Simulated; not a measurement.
# SY, r2SCAN: a self-consistent calculation at fixed positions

Program: an electronic-structure code (development build), plane waves with its own PAW datasets. The cell is a known structure type with other elements put in, at an estimated volume. It was generated, and needn't be a real material.

## Input

Lengths are in Å, energies in eV and positions fractional. Keys for the starting density, mixing and convergence are left out.

```yaml
crystal:
  lattice:
    - [0.0, 2.73551, 2.73551]
    - [2.73551, 0.0, 2.73551]
    - [2.73551, 2.73551, 0.0]
  atoms:
    - { symbol: S, position: [0.5, 0.5, 0.5] }
    - { symbol: "Y", position: [0.0, 0.0, 0.0] }
kpoints:
  mp_grid: { grid: [6, 6, 6], shift: [0.0, 0.0, 0.0] }
magnetization:
  spin_polarized: false
scf:
  occupations: { method: fermi_dirac }
  lower_state_search: "off"
hamiltonian:
  pseudopotentials: { kind: paw }
  xc: r2scan
basis:
  ecutwfc: 500
```

## Result

- Free energy: -4770.1166 eV per cell, -2385.0583 eV per atom (its zero depends on the PAW datasets)
- Energy extrapolated to zero smearing: -4770.1087 eV per cell
- Valence electrons: 17
- k-points at the start of the run: 16
- Spin: not polarised

Electrons near each atom are the smooth valence density's integral over a sphere (radii in Å: S 1.32, Y 1.40). The spheres may overlap, only waves up to 11 Å⁻¹ are summed, and the values aren't ionic charges.

| Atom | Electrons |
|---|---|
| S 1 | 5.59 |
| Y 2 | 8.98 |

Long-wave Fourier components of the smooth valence density, as its integral over the cell times exp(-iG·r), in electrons:

| h k l | d, Å | Re | Im |
|---|---|---|---|
| 0 0 1 | 3.159 | 2.65 | 0.00 |
| 0 1 0 | 3.159 | 2.65 | 0.00 |
| 1 0 0 | 3.159 | 2.65 | 0.00 |
| 1 1 1 | 3.159 | 2.65 | 0.00 |
| 0 1 1 | 2.736 | 6.92 | 0.00 |
| 1 0 1 | 2.736 | 6.92 | 0.00 |
| 1 1 0 | 2.736 | 6.92 | 0.00 |
| 1 2 1 | 1.934 | 3.30 | 0.00 |
| 2 1 1 | 1.934 | 3.30 | 0.00 |
| 0 1 -1 | 1.934 | 3.30 | 0.00 |
| 1 0 -1 | 1.934 | 3.30 | 0.00 |
| 1 1 2 | 1.934 | 3.30 | 0.00 |
| 1 -1 0 | 1.934 | 3.30 | 0.00 |
| 1 2 2 | 1.650 | 1.63 | 0.00 |

This state isn't known to be the ground state.
